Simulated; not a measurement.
# Si2Ni2Y, r2SCAN +U with spin-orbit coupling: a self-consistent calculation at fixed positions

Program: an electronic-structure code (development build), plane waves with its own PAW datasets. The cell matches entry 1537760 of the Crystallography Open Database, at 0.998 times its volume per atom.

## Input

Lengths are in Å, energies in eV and positions fractional. Keys for the starting density, mixing and convergence are left out.

```yaml
crystal:
  lattice:
    - [0.0, 3.956086, 0.0]
    - [3.956086, 0.0, 0.0]
    - [1.978043, 1.978043, -4.771486]
  atoms:
    - { symbol: Si, position: [0.37, 0.37, 0.26] }
    - { symbol: Si, position: [0.63, 0.63, 0.74] }
    - { symbol: Ni, position: [0.75, 0.25, 0.5], spin: 2, spin_axis: [0.35763, 0.35763, -0.86267] }
    - { symbol: Ni, position: [0.25, 0.75, 0.5], spin: -2, spin_axis: [0.35763, 0.35763, -0.86267] }
    - { symbol: "Y", position: [0.0, 0.0, 0.0] }
kpoints:
  mp_grid: { grid: [5, 5, 4], shift: [0.5, 0.5, 0.5] }
magnetization:
  noncollinear: true
  spin_orbit: true
scf:
  occupations: { method: fermi_dirac, width: 0.0294 }
hamiltonian:
  pseudopotentials: { kind: paw_fr }
  xc: r2scan
  hubbard:
    projectors: all-electron-ortho-atomic
    sites: [{ species: Ni, l: d, u_eff: 4.16 }]
basis:
  ecutwfc: 500
```

## Result

- Free energy: -16820.8759 eV per cell, -3364.1752 eV per atom (its zero depends on the PAW datasets)
- Energy extrapolated to zero smearing: -16820.8731 eV per cell
- Valence electrons: 55
- k-points at the start of the run: 60
- Spin: spinor wavefunctions, with every site's spin moment under 0.01 μB

Electrons near each atom are the smooth valence density's integral over a sphere (radii in Å: Si 1.40, Ni 1.38, Y 1.40). The spheres may overlap, only waves up to 11 Å⁻¹ are summed, and the values aren't ionic charges.

| Atom | Electrons |
|---|---|
| Si 1 | 3.73 |
| Si 2 | 3.73 |
| Ni 3 | 18.14 |
| Ni 4 | 18.14 |
| Y 5 | 8.86 |

Eigenvalues of the Hubbard occupation matrices (spin and orbital together):

- Ni 3 3d: 0.89 0.89 0.90 0.90 0.90 0.90 0.91 0.91 0.92 0.92
- Ni 4 3d: 0.89 0.89 0.90 0.90 0.90 0.90 0.91 0.91 0.92 0.92

Long-wave Fourier components of the smooth valence density, as its integral over the cell times exp(-iG·r), in electrons:

| h k l | d, Å | Re | Im |
|---|---|---|---|
| 0 0 1 | 4.771 | -24.6 | 0.00 |
| 0 1 0 | 3.655 | 4.06 | 0.00 |
| 0 1 1 | 3.655 | 4.06 | 0.00 |
| 1 0 0 | 3.655 | 4.06 | 0.00 |
| 1 0 1 | 3.655 | 4.06 | 0.00 |
| 1 1 1 | 2.797 | -20.1 | 0.00 |
| 1 -1 0 | 2.797 | -20.0 | 0.00 |
| 0 1 2 | 2.479 | 4.85 | 0.00 |
| 0 1 -1 | 2.479 | 4.86 | 0.00 |
| 1 0 2 | 2.479 | 4.85 | 0.00 |
| 1 0 -1 | 2.479 | 4.86 | 0.00 |
| 1 1 0 | 2.413 | 28.1 | 0.00 |
| 1 1 2 | 2.413 | 28.1 | 0.00 |
| 1 -1 1 | 2.413 | 28.1 | 0.00 |

This state isn't known to be the ground state.
